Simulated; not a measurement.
# Pb2Sb2O4Cl2, PBE: a self-consistent calculation at fixed positions

Program: an electronic-structure code (development build), plane waves with its own PAW datasets. The cell is disordered. It was generated, and needn't be a real material.

## Input

Lengths are in Å, energies in eV and positions fractional. Keys for the starting density, mixing and convergence are left out.

```yaml
crystal:
  lattice:
    - [5.062546, -0.325265, 0.170208]
    - [0.723664, 6.071369, 0.477906]
    - [-1.070877, 0.221047, 6.661331]
  atoms:
    - { symbol: Pb, position: [0.291898, 0.83219, 0.002681] }
    - { symbol: Pb, position: [0.181763, 0.32757, 0.111865] }
    - { symbol: Sb, position: [0.75201, 0.086123, 0.81933] }
    - { symbol: Sb, position: [0.640799, 0.59883, 0.711658] }
    - { symbol: O, position: [0.517134, 0.004844, 0.332233] }
    - { symbol: O, position: [0.118853, 0.58367, 0.444478] }
    - { symbol: O, position: [0.50827, 0.582282, 0.326786] }
    - { symbol: O, position: [0.20331, 0.913318, 0.496099] }
    - { symbol: Cl, position: [0.224243, 0.261139, 0.683514] }
    - { symbol: Cl, position: [0.811386, 0.275529, 0.412282] }
kpoints:
  mp_grid: { grid: [4, 3, 3], shift: [0.0, 0.5, 0.5] }
magnetization:
  spin_polarized: false
scf:
  occupations: { method: fermi_dirac }
  lower_state_search: "off"
hamiltonian:
  pseudopotentials: { kind: paw }
  xc: pbe
basis:
  ecutwfc: 420
```

## Result

- Free energy: -41194.4752 eV per cell, -4119.4475 eV per atom (its zero depends on the PAW datasets)
- Energy extrapolated to zero smearing: -41194.3356 eV per cell
- Valence electrons: 96
- k-points at the start of the run: 19
- Spin: not polarised

Electrons near each atom are the smooth valence density's integral over a sphere (radii in Å: Pb 1.40, Sb 1.40, O 0.95, Cl 1.28). The spheres may overlap, only waves up to 11 Å⁻¹ are summed, and the values aren't ionic charges.

| Atom | Electrons |
|---|---|
| Pb 1 | 11.91 |
| Pb 2 | 11.82 |
| Sb 3 | 12.92 |
| Sb 4 | 12.73 |
| O 5 | 5.25 |
| O 6 | 5.22 |
| O 7 | 5.31 |
| O 8 | 5.19 |
| Cl 9 | 6.16 |
| Cl 10 | 6.05 |

Long-wave Fourier components of the smooth valence density, as its integral over the cell times exp(-iG·r), in electrons:

| h k l | d, Å | Re | Im |
|---|---|---|---|
| 0 0 1 | 6.663 | -0.64 | 6.90 |
| 0 1 0 | 6.093 | 0.30 | -2.57 |
| 1 0 0 | 5.022 | -8.06 | -7.25 |
| 0 1 1 | 4.735 | 6.47 | 1.98 |
| 1 0 -1 | 4.295 | 18.3 | -6.04 |
| 0 1 -1 | 4.290 | 9.08 | -5.96 |
| 1 1 0 | 4.014 | 4.47 | -11.0 |
| 1 0 1 | 3.776 | -16.6 | -8.36 |
| 1 -1 0 | 3.750 | -4.95 | 12.1 |
| 1 -1 -1 | 3.518 | -2.15 | -0.60 |
| 1 1 -1 | 3.503 | -2.60 | -4.14 |
| 1 1 1 | 3.377 | -0.22 | 7.81 |
| 0 0 2 | 3.331 | -2.89 | 6.38 |
| 1 -1 1 | 3.065 | 0.18 | 16.0 |

This state isn't known to be the ground state.
